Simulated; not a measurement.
# Sb4Pb2CdS9, r2SCAN: a self-consistent calculation at fixed positions

Program: an electronic-structure code (development build), plane waves with its own PAW datasets. The cell is a known structure type with other elements put in, at an estimated volume. It was generated, and needn't be a real material.

## Input

Lengths are in Å, energies in eV and positions fractional. Keys for the starting density, mixing and convergence are left out.

```yaml
crystal:
  lattice:
    - [0.0, 3.993727, 0.0]
    - [6.549673, -1.996864, 0.0]
    - [2.585896, 0.0, -14.86247]
  atoms:
    - { symbol: Sb, position: [0.74841, 0.49682, 0.87418] }
    - { symbol: Sb, position: [0.25159, 0.50318, 0.12582] }
    - { symbol: Sb, position: [0.34673, 0.69346, 0.56472] }
    - { symbol: Sb, position: [0.65327, 0.30654, 0.43528] }
    - { symbol: Pb, position: [0.04613, 0.09226, 0.68288] }
    - { symbol: Pb, position: [0.95387, 0.90774, 0.31712] }
    - { symbol: Cd, position: [0.0, 0.0, 0.0] }
    - { symbol: S, position: [0.6358, 0.2716, 0.0361] }
    - { symbol: S, position: [0.3642, 0.7284, 0.9639] }
    - { symbol: S, position: [0.1138, 0.2276, 0.844] }
    - { symbol: S, position: [0.8862, 0.7724, 0.156] }
    - { symbol: S, position: [0.0, 0.0, 0.5] }
    - { symbol: S, position: [0.7064, 0.4128, 0.6146] }
    - { symbol: S, position: [0.2936, 0.5872, 0.3854] }
    - { symbol: S, position: [0.4085, 0.817, 0.7266] }
    - { symbol: S, position: [0.5915, 0.183, 0.2734] }
kpoints:
  mp_grid: { grid: [5, 3, 2], shift: [0.0, 0.5, 0.0] }
magnetization:
  spin_polarized: false
scf:
  occupations: { method: fermi_dirac, width: 0.0782 }
  lower_state_search: "off"
hamiltonian:
  pseudopotentials: { kind: paw }
  xc: r2scan
basis:
  ecutwfc: 500
```

## Result

- Free energy: -66264.7349 eV per cell, -4141.5459 eV per atom (its zero depends on the PAW datasets)
- Energy extrapolated to zero smearing: -66264.7311 eV per cell
- Valence electrons: 162
- k-points at the start of the run: 16
- Spin: not polarised

Electrons near each atom are the smooth valence density's integral over a sphere (radii in Å: Sb 1.40, Pb 1.40, Cd 1.40, S 1.32). The spheres may overlap, only waves up to 11 Å⁻¹ are summed, and the values aren't ionic charges.

| Atom | Electrons |
|---|---|
| Sb 1 | 12.75 |
| Sb 2 | 12.75 |
| Sb 3 | 12.82 |
| Sb 4 | 12.82 |
| Pb 5 | 11.97 |
| Pb 6 | 11.97 |
| Cd 7 | 18.64 |
| S 8 | 5.26 |
| S 9 | 5.26 |
| S 10 | 5.29 |
| S 11 | 5.29 |
| S 12 | 5.29 |
| S 13 | 5.26 |
| S 14 | 5.26 |
| S 15 | 5.28 |
| S 16 | 5.28 |

Long-wave Fourier components of the smooth valence density, as its integral over the cell times exp(-iG·r), in electrons:

| h k l | d, Å | Re | Im |
|---|---|---|---|
| 0 0 1 | 14.863 | 3.77 | 0.00 |
| 0 0 2 | 7.431 | 22.2 | 0.00 |
| 0 1 0 | 6.453 | 3.66 | 0.00 |
| 0 1 1 | 6.329 | 3.25 | 0.00 |
| 0 1 -1 | 5.580 | -2.21 | 0.00 |
| 0 1 2 | 5.347 | 7.90 | 0.00 |
| 0 0 3 | 4.954 | 14.8 | 0.00 |
| 0 1 -2 | 4.505 | -11.0 | 0.00 |
| 0 1 3 | 4.302 | 26.4 | 0.00 |
| 1 0 0 | 3.815 | 17.1 | 0.00 |
| 1 -1 0 | 3.815 | 17.1 | 0.00 |
| 1 0 1 | 3.741 | 17.2 | 0.00 |
| 1 -1 -1 | 3.741 | 17.2 | 0.00 |
| 0 0 4 | 3.716 | -6.38 | 0.00 |

This state isn't known to be the ground state.
